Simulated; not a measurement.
# PdLi2O2, r2SCANh: a self-consistent calculation at fixed positions

Program: an electronic-structure code (development build), plane waves with its own PAW datasets. The cell matches entry 1528454 of the Crystallography Open Database, at 1.008 times its volume per atom.

## Input

Lengths are in Å, energies in eV and positions fractional. Keys for the starting density, mixing and convergence are left out.

```yaml
crystal:
  lattice:
    - [0.0, 2.982784, 0.0]
    - [3.749785, 0.0, 0.0]
    - [1.874893, 1.491392, -4.689237]
  atoms:
    - { symbol: Pd, position: [0.0, 0.0, 0.0], spin: 1.0 }
    - { symbol: Li, position: [0.265, 0.265, 0.47] }
    - { symbol: Li, position: [0.735, 0.735, 0.53] }
    - { symbol: O, position: [0.643, 0.143, 0.714] }
    - { symbol: O, position: [0.357, 0.857, 0.286] }
kpoints:
  mp_grid: { grid: [4, 3, 2], shift: [0, 0, 0] }
magnetization:
  spin_polarized: true
scf:
  occupations: { method: fermi_dirac }
hamiltonian:
  pseudopotentials: { kind: paw }
  xc: r2scanh
basis:
  ecutwfc: 500
```

## Result

The hybrid ran on the mesh above. Its free energy and density were then corrected to a 6×5×4 mesh, by adding the change that an r2SCAN run showed between the two meshes.

- Free energy: -8534.3558 eV per cell, -1706.8712 eV per atom (its zero depends on the PAW datasets)
- Valence electrons: 36
- k-points at the start of the run: 14
- Spin: collinear, with every site's spin moment under 0.01 μB

Electrons near each atom are the smooth valence density's integral over a sphere (radii in Å: Pd 1.40, Li 1.40, O 0.95). The spheres may overlap, only waves up to 11 Å⁻¹ are summed, and the values aren't ionic charges.

| Atom | Electrons |
|---|---|
| Pd 1 | 17.70 |
| Li 2 | 3.88 |
| Li 3 | 3.88 |
| O 4 | 5.77 |
| O 5 | 5.77 |

Long-wave Fourier components of the smooth valence density, as its integral over the cell times exp(-iG·r), in electrons:

| h k l | d, Å | Re | Im |
|---|---|---|---|
| 0 0 1 | 4.689 | 7.79 | 0.00 |
| 0 1 0 | 3.482 | 18.4 | 0.00 |
| 0 1 1 | 3.482 | 18.4 | 0.00 |
| 1 0 0 | 2.842 | 5.41 | 0.00 |
| 1 0 1 | 2.842 | 5.41 | 0.00 |
| 0 1 2 | 2.401 | 3.40 | 0.00 |
| 0 1 -1 | 2.401 | 3.40 | 0.00 |
| 0 0 2 | 2.345 | 5.78 | 0.00 |
| 1 1 1 | 2.334 | 5.08 | 0.00 |
| 1 -1 0 | 2.334 | 5.08 | 0.00 |
| 1 0 2 | 2.158 | 15.4 | 0.00 |
| 1 0 -1 | 2.158 | 15.4 | 0.00 |
| 1 1 0 | 2.090 | 6.40 | 0.00 |
| 1 1 2 | 2.090 | 6.40 | 0.00 |

This state isn't known to be the ground state.
